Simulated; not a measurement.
# I2CH2, r2SCAN with spin-orbit coupling: a self-consistent calculation at fixed positions

Program: an electronic-structure code (development build), plane waves with its own PAW datasets. The cell matches entry 2100677 of the Crystallography Open Database, at 1.047 times its volume per atom.

## Input

Lengths are in Å, energies in eV and positions fractional. Keys for the starting density, mixing and convergence are left out.

```yaml
crystal:
  lattice:
    - [-3.713174, 0.0, 2.4101]
    - [3.713174, 0.0, 2.4101]
    - [0.0, 6.638503, 2.4101]
  atoms:
    - { symbol: I, position: [0.10695, 0.10695, 0.272] }
    - { symbol: I, position: [0.37895, 0.37895, 0.728] }
    - { symbol: C, position: [0.99625, 0.99625, 0.0] }
    - { symbol: H, position: [0.76067, 0.98633, 0.0] }
    - { symbol: H, position: [0.98633, 0.76067, 0.0] }
kpoints:
  mp_grid: { grid: [5, 5, 3], shift: [0.5, 0.5, 0.0] }
magnetization:
  noncollinear: true
  spin_orbit: true
scf:
  occupations: { method: fermi_dirac, width: 0.0228 }
hamiltonian:
  pseudopotentials: { kind: paw_fr }
  xc: r2scan
basis:
  ecutwfc: 500
```

## Result

- Free energy: -15315.0970 eV per cell, -3063.0194 eV per atom (its zero depends on the PAW datasets)
- Energy extrapolated to zero smearing: -15315.0970 eV per cell
- Valence electrons: 40
- k-points at the start of the run: 24
- Spin: spinor wavefunctions, with every site's spin moment under 0.01 μB

Electrons near each atom are the smooth valence density's integral over a sphere (radii in Å: I 1.40, C 1.06, H 0.66). The spheres may overlap, only waves up to 11 Å⁻¹ are summed, and the values aren't ionic charges.

| Atom | Electrons |
|---|---|
| I 1 | 15.10 |
| I 2 | 15.10 |
| C 3 | 4.27 |
| H 4 | 0.96 |
| H 5 | 0.96 |

Long-wave Fourier components of the smooth valence density, as its integral over the cell times exp(-iG·r), in electrons:

| h k l | d, Å | Re | Im |
|---|---|---|---|
| 0 0 1 | 6.638 | 1.15 | 0.00 |
| 0 1 0 | 3.868 | 4.30 | -15.0 |
| 0 1 1 | 3.868 | 4.30 | -15.0 |
| 1 0 0 | 3.868 | 4.30 | -15.0 |
| 1 0 1 | 3.868 | 4.30 | -15.0 |
| 1 -1 0 | 3.713 | 26.5 | 0.00 |
| 0 0 2 | 3.319 | -17.4 | 0.00 |
| 1 -1 1 | 3.241 | -0.11 | 0.00 |
| 1 -1 -1 | 3.241 | -0.11 | 0.00 |
| 0 1 2 | 2.985 | 2.18 | 17.6 |
| 0 1 -1 | 2.985 | 2.18 | 17.6 |
| 1 0 2 | 2.985 | 2.18 | 17.6 |
| 1 0 -1 | 2.985 | 2.18 | 17.6 |
| 1 -1 2 | 2.475 | -14.1 | 0.00 |

This state isn't known to be the ground state.
